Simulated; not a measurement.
# Nd2Al3B2, PBE: a self-consistent calculation at fixed positions

Program: an electronic-structure code (development build), plane waves with its own PAW datasets. The cell is a known structure type with other elements put in, then strained and with its atoms displaced. It was generated, and needn't be a real material.

## Input

Lengths are in Å, energies in eV and positions fractional. Keys for the starting density, mixing and convergence are left out.

```yaml
crystal:
  lattice:
    - [-0.001714, 4.081048, -0.039877]
    - [5.047992, -2.042684, -0.054124]
    - [1.355484, 0.063388, -6.144886]
  atoms:
    - { symbol: Nd, position: [0.646521, 0.225098, 0.6789] }
    - { symbol: Nd, position: [0.358937, 0.758262, 0.314281] }
    - { symbol: Al, position: [0.017182, 0.002234, 0.014789] }
    - { symbol: Al, position: [0.287356, 0.613408, 0.858922] }
    - { symbol: Al, position: [0.718053, 0.37412, 0.134665] }
    - { symbol: B, position: [0.109833, 0.180715, 0.358913] }
    - { symbol: B, position: [0.963311, 0.856335, 0.62937] }
kpoints:
  mp_grid: { grid: [5, 4, 3], shift: [0.5, 0.5, 0.0] }
magnetization:
  spin_polarized: false
scf:
  occupations: { method: fermi_dirac }
  lower_state_search: "off"
hamiltonian:
  pseudopotentials: { kind: paw }
  xc: pbe
basis:
  ecutwfc: 420
```

## Result

- Free energy: -16583.6776 eV per cell, -2369.0968 eV per atom (its zero depends on the PAW datasets)
- Energy extrapolated to zero smearing: -16583.1439 eV per cell
- Valence electrons: 43
- k-points at the start of the run: 30
- Spin: not polarised

Electrons near each atom are the smooth valence density's integral over a sphere (radii in Å: Nd 1.40, Al 1.40, B 1.15). The spheres may overlap, only waves up to 11 Å⁻¹ are summed, and the values aren't ionic charges.

| Atom | Electrons |
|---|---|
| Nd 1 | 11.61 |
| Nd 2 | 11.64 |
| Al 3 | 2.16 |
| Al 4 | 2.08 |
| Al 5 | 2.11 |
| B 6 | 2.48 |
| B 7 | 2.45 |

Long-wave Fourier components of the smooth valence density, as its integral over the cell times exp(-iG·r), in electrons:

| h k l | d, Å | Re | Im |
|---|---|---|---|
| 0 0 1 | 6.123 | -7.90 | -0.46 |
| 0 1 0 | 4.913 | 3.79 | -0.28 |
| 0 1 1 | 4.351 | 10.8 | 1.24 |
| 1 -1 0 | 3.776 | -11.1 | 0.59 |
| 1 0 0 | 3.761 | -6.48 | -0.72 |
| 0 1 -1 | 3.463 | -12.7 | -0.54 |
| 1 0 1 | 3.369 | -8.16 | 0.42 |
| 1 -1 -1 | 3.318 | -3.87 | 0.60 |
| 1 -1 1 | 3.118 | 10.2 | -0.59 |
| 1 0 -1 | 3.063 | 11.8 | -0.25 |
| 0 0 2 | 3.062 | -8.86 | -0.53 |
| 0 1 2 | 2.917 | -8.10 | -1.21 |
| 1 -2 0 | 2.561 | 4.94 | -0.62 |
| 1 1 0 | 2.547 | 7.83 | 0.17 |

This state isn't known to be the ground state.
